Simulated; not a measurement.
# F6KAgCs2, a composed functional: a self-consistent calculation at fixed positions

Program: an electronic-structure code (development build), plane waves with its own PAW datasets. The cell is a slab in vacuum. It was generated, and needn't be a real material.

## Input

Lengths are in Å, energies in eV and positions fractional. Keys for the starting density, mixing and convergence are left out.

```yaml
crystal:
  lattice:
    - [6.370313, 0.0, 0.0]
    - [3.110327, 5.544407, 0.0]
    - [0.0, 0.0, 20.92577945]
  atoms:
    - { symbol: F, position: [0.307331, 0.228802, 0.4121919] }
    - { symbol: F, position: [0.932274, 0.393898, 0.53535244] }
    - { symbol: F, position: [0.93352, 0.95853, 0.53705843] }
    - { symbol: F, position: [0.32726, 0.803401, 0.42820374] }
    - { symbol: F, position: [0.416086, 0.955792, 0.542511] }
    - { symbol: F, position: [0.806291, 0.291882, 0.42241396] }
    - { symbol: K, position: [0.77715, 0.736487, 0.59380247] }
    - { symbol: Ag, position: [0.124862, 0.148477, 0.47541401] }
    - { symbol: Cs, position: [0.482851, 0.409409, 0.54548695] }
    - { symbol: Cs, position: [0.802077, 0.756837, 0.40619753] }
kpoints:
  mp_grid: { grid: [3, 3, 1], shift: [0.0, 0.0, 0.0] }
magnetization:
  spin_polarized: false
scf:
  occupations: { method: fermi_dirac }
  lower_state_search: "off"
hamiltonian:
  pseudopotentials: { kind: paw }
  xc: { exchange: slater, correlation: lda }
efield:
  axis: 3
  dipole_correction: true
  amplitude: 0.005
basis:
  ecutwfc: 420
```

## Result

- Free energy: -24728.0925 eV per cell, -2472.8092 eV per atom (its zero depends on the PAW datasets)
- Energy extrapolated to zero smearing: -24727.9650 eV per cell
- Valence electrons: 88
- k-points at the start of the run: 5
- Spin: not polarised

Electrons near each atom are the smooth valence density's integral over a sphere (radii in Å: F 0.96, K 1.40, Ag 1.40, Cs 1.40). The spheres may overlap, only waves up to 11 Å⁻¹ are summed, and the values aren't ionic charges.

| Atom | Electrons |
|---|---|
| F 1 | 6.62 |
| F 2 | 6.72 |
| F 3 | 6.62 |
| F 4 | 6.56 |
| F 5 | 6.64 |
| F 6 | 6.58 |
| K 7 | 7.97 |
| Ag 8 | 18.25 |
| Cs 9 | 6.66 |
| Cs 10 | 6.66 |

Long-wave Fourier components of the smooth valence density, as the integral over the cell of the density times exp(-iG·r), in electrons:

| h k l | d, Å | Re | Im |
|---|---|---|---|
| 0 0 1 | 20.926 | -80.4 | -5.53 |
| 0 0 2 | 10.463 | 60.3 | 8.70 |
| 0 0 3 | 6.975 | -34.2 | -8.27 |
| 1 0 0 | 5.556 | 11.9 | -3.05 |
| 0 1 0 | 5.544 | 13.3 | -10.4 |
| 1 1 0 | 5.491 | -9.39 | -23.1 |
| 1 0 1 | 5.370 | -17.2 | 3.18 |
| 1 0 -1 | 5.370 | -6.15 | 5.43 |
| 0 1 1 | 5.359 | -18.3 | 9.25 |
| 0 1 -1 | 5.359 | -7.60 | 13.1 |
| 1 1 1 | 5.312 | 3.18 | 21.6 |
| 1 1 -1 | 5.312 | 11.5 | 23.5 |
| 0 0 4 | 5.231 | 9.60 | 4.46 |
| 1 0 2 | 4.907 | 21.1 | -5.22 |

This state isn't known to be the ground state.
